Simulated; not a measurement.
# ScZn3B2, r2SCAN: a self-consistent calculation at fixed positions

Program: an electronic-structure code (development build), plane waves with its own PAW datasets. The cell is a known structure type with other elements put in, at an estimated volume, with no exact symmetry. It was generated, and needn't be a real material.

## Input

Lengths are in Å, energies in eV and positions fractional. Keys for the starting density, mixing and convergence are left out.

```yaml
crystal:
  lattice:
    - [5.47040187, 0.04492438, -0.00687733]
    - [-2.69629587, 4.8037297, -0.02510242]
    - [-0.00386642, -0.01852709, 3.05935327]
  atoms:
    - { symbol: Sc, position: [0.986137, 0.974842, 0.991748] }
    - { symbol: Zn, position: [0.491878, 0.98202, 0.483148] }
    - { symbol: Zn, position: [0.502697, 0.496607, 0.492799] }
    - { symbol: Zn, position: [0.014547, 0.494348, 0.477879] }
    - { symbol: B, position: [0.334893, 0.657994, 0.018862] }
    - { symbol: B, position: [0.681513, 0.345412, 0.011793] }
kpoints:
  mp_grid: { grid: [4, 4, 6], shift: [0.0, 0.5, 0.0] }
magnetization:
  spin_polarized: false
scf:
  occupations: { method: fermi_dirac }
  lower_state_search: "off"
hamiltonian:
  pseudopotentials: { kind: paw }
  xc: r2scan
basis:
  ecutwfc: 500
```

## Result

- Free energy: -12428.3880 eV per cell, -2071.3980 eV per atom (its zero depends on the PAW datasets)
- Energy extrapolated to zero smearing: -12428.3523 eV per cell
- Valence electrons: 53
- k-points at the start of the run: 48
- Spin: not polarised

Electrons near each atom are the smooth valence density's integral over a sphere (radii in Å: Sc 1.40, Zn 1.40, B 1.15). The spheres may overlap, only waves up to 11 Å⁻¹ are summed, and the values aren't ionic charges.

| Atom | Electrons |
|---|---|
| Sc 1 | 9.45 |
| Zn 2 | 11.60 |
| Zn 3 | 11.74 |
| Zn 4 | 11.73 |
| B 5 | 2.80 |
| B 6 | 2.68 |

Long-wave Fourier components of the smooth valence density, as its integral over the cell times exp(-iG·r), in electrons:

| h k l | d, Å | Re | Im |
|---|---|---|---|
| 0 1 0 | 4.825 | -4.36 | 1.97 |
| 1 0 0 | 4.792 | -3.86 | -0.44 |
| 1 -1 0 | 4.726 | -3.80 | 1.03 |
| 0 0 1 | 3.059 | -16.4 | -2.47 |
| 1 1 0 | 2.793 | 0.15 | 0.47 |
| 1 -2 0 | 2.753 | 0.01 | -0.82 |
| 2 -1 0 | 2.735 | 0.29 | 1.98 |
| 0 1 -1 | 2.598 | 11.9 | -0.56 |
| 1 0 -1 | 2.588 | 12.4 | 1.00 |
| 1 -1 1 | 2.572 | 12.1 | 0.44 |
| 0 1 1 | 2.570 | 11.9 | 1.45 |
| 1 0 1 | 2.569 | 11.9 | 1.95 |
| 1 -1 -1 | 2.564 | 11.6 | -3.38 |
| 0 2 0 | 2.413 | 26.1 | 4.10 |

This state isn't known to be the ground state.
